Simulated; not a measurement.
# RbDyCs2F6, r2SCAN: a self-consistent calculation at fixed positions

Program: an electronic-structure code (development build), plane waves with its own PAW datasets. The cell is strained, with displaced atoms. It was generated, and needn't be a real material.

## Input

Lengths are in Å, energies in eV and positions fractional. Keys for the starting density, mixing and convergence are left out.

```yaml
crystal:
  lattice:
    - [0.072792, 4.87291, 4.831698]
    - [4.898554, 0.131257, 4.773233]
    - [4.982404, 4.898295, 0.047407]
  atoms:
    - { symbol: Rb, position: [0.513492, 0.493887, 0.507505] }
    - { symbol: Dy, position: [0.001825, 0.003438, 0.011872] }
    - { symbol: Cs, position: [0.253852, 0.24907, 0.250471] }
    - { symbol: Cs, position: [0.743891, 0.754913, 0.754889] }
    - { symbol: F, position: [0.777966, 0.215634, 0.227966] }
    - { symbol: F, position: [0.239481, 0.762465, 0.232305] }
    - { symbol: F, position: [0.226822, 0.778838, 0.770854] }
    - { symbol: F, position: [0.776291, 0.222457, 0.777404] }
    - { symbol: F, position: [0.21786, 0.227403, 0.791895] }
    - { symbol: F, position: [0.781809, 0.765746, 0.226101] }
kpoints:
  mp_grid: { grid: [3, 4, 3], shift: [0.5, 0.0, 0.5] }
magnetization:
  spin_polarized: false
scf:
  occupations: { method: fermi_dirac, width: 0.0783 }
  lower_state_search: standard
hamiltonian:
  pseudopotentials: { kind: paw }
  xc: r2scan
basis:
  ecutwfc: 500
```

## Result

- Free energy: -30138.9362 eV per cell, -3013.8936 eV per atom (its zero depends on the PAW datasets)
- Energy extrapolated to zero smearing: -30138.8356 eV per cell
- Valence electrons: 89
- k-points at the start of the run: 19
- Spin: not polarised

Electrons near each atom are the smooth valence density's integral over a sphere (radii in Å: Rb 1.40, Dy 1.40, Cs 1.40, F 0.96). The spheres may overlap, only waves up to 11 Å⁻¹ are summed, and the values aren't ionic charges.

| Atom | Electrons |
|---|---|
| Rb 1 | 7.53 |
| Dy 2 | 17.98 |
| Cs 3 | 6.67 |
| Cs 4 | 6.66 |
| F 5 | 6.75 |
| F 6 | 6.73 |
| F 7 | 6.71 |
| F 8 | 6.73 |
| F 9 | 6.75 |
| F 10 | 6.73 |

Long-wave Fourier components of the smooth valence density, as its integral over the cell times exp(-iG·r), in electrons:

| h k l | d, Å | Re | Im |
|---|---|---|---|
| 1 1 1 | 5.677 | 15.4 | -1.19 |
| 0 0 1 | 5.602 | 16.4 | -1.10 |
| 1 0 0 | 5.567 | 15.8 | 0.26 |
| 0 1 0 | 5.476 | 15.9 | -0.41 |
| 0 1 1 | 4.902 | 25.0 | -1.75 |
| 1 0 1 | 4.817 | 24.6 | -1.96 |
| 1 1 0 | 4.778 | 25.0 | -1.03 |
| 1 1 2 | 3.493 | 15.3 | -3.96 |
| 2 1 1 | 3.430 | 15.1 | -1.39 |
| 1 0 -1 | 3.426 | 15.7 | 0.21 |
| 1 2 1 | 3.417 | 15.2 | -2.21 |
| 1 -1 0 | 3.382 | 15.1 | 0.91 |
| 0 1 -1 | 3.355 | 14.9 | -0.43 |
| 1 2 2 | 2.975 | 4.86 | -2.33 |

This state isn't known to be the ground state.
